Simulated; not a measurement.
# Si2Ca2I2, PBE: a self-consistent calculation at fixed positions

Program: an electronic-structure code (development build), plane waves with its own PAW datasets. The cell is a known structure type with other elements put in, at an estimated volume. It was generated, and needn't be a real material.

## Input

Lengths are in Å, energies in eV and positions fractional. Keys for the starting density, mixing and convergence are left out.

```yaml
crystal:
  lattice:
    - [4.828547, 0.0, 0.0]
    - [0.0, 4.828547, 0.0]
    - [0.0, 0.0, 8.272556]
  atoms:
    - { symbol: Si, position: [0.0, 0.5, 0.706] }
    - { symbol: Si, position: [0.5, 0.0, 0.294] }
    - { symbol: Ca, position: [0.0, 0.5, 0.169] }
    - { symbol: Ca, position: [0.5, 0.0, 0.831] }
    - { symbol: I, position: [0.0, 0.0, 0.0] }
    - { symbol: I, position: [0.5, 0.5, 0.0] }
kpoints:
  mp_grid: { grid: [4, 4, 2], shift: [0.5, 0.5, 0.5] }
magnetization:
  spin_polarized: false
scf:
  occupations: { method: fermi_dirac, width: 0.1286 }
  lower_state_search: "off"
hamiltonian:
  pseudopotentials: { kind: paw }
  xc: pbe
basis:
  ecutwfc: 420
```

## Result

- Free energy: -19927.2437 eV per cell, -3321.2073 eV per atom (its zero depends on the PAW datasets)
- Energy extrapolated to zero smearing: -19927.0385 eV per cell
- Valence electrons: 62
- k-points at the start of the run: 3
- Spin: not polarised

Electrons near each atom are the smooth valence density's integral over a sphere (radii in Å: Si 1.40, Ca 1.40, I 1.40). The spheres may overlap, only waves up to 11 Å⁻¹ are summed, and the values aren't ionic charges.

| Atom | Electrons |
|---|---|
| Si 1 | 2.71 |
| Si 2 | 2.71 |
| Ca 3 | 8.68 |
| Ca 4 | 8.68 |
| I 5 | 15.36 |
| I 6 | 15.36 |

Long-wave Fourier components of the smooth valence density, as its integral over the cell times exp(-iG·r), in electrons:

| h k l | d, Å | Re | Im |
|---|---|---|---|
| 0 0 1 | 8.273 | 38.2 | 0.00 |
| 0 1 1 | 4.170 | 0.00 | 8.36 |
| 0 1 -1 | 4.170 | 0.00 | -8.36 |
| 1 0 1 | 4.170 | 0.00 | -8.36 |
| 1 0 -1 | 4.170 | 0.00 | 8.36 |
| 0 0 2 | 4.136 | 14.6 | 0.00 |
| 1 1 0 | 3.414 | 7.55 | 0.00 |
| 1 -1 0 | 3.414 | 7.55 | 0.00 |
| 1 1 1 | 3.156 | 15.9 | 0.00 |
| 1 1 -1 | 3.156 | 15.9 | 0.00 |
| 1 -1 1 | 3.156 | 15.9 | 0.00 |
| 1 -1 -1 | 3.156 | 15.9 | 0.00 |
| 0 1 2 | 3.141 | 0.00 | 11.2 |
| 0 1 -2 | 3.141 | 0.00 | -11.2 |

This state isn't known to be the ground state.
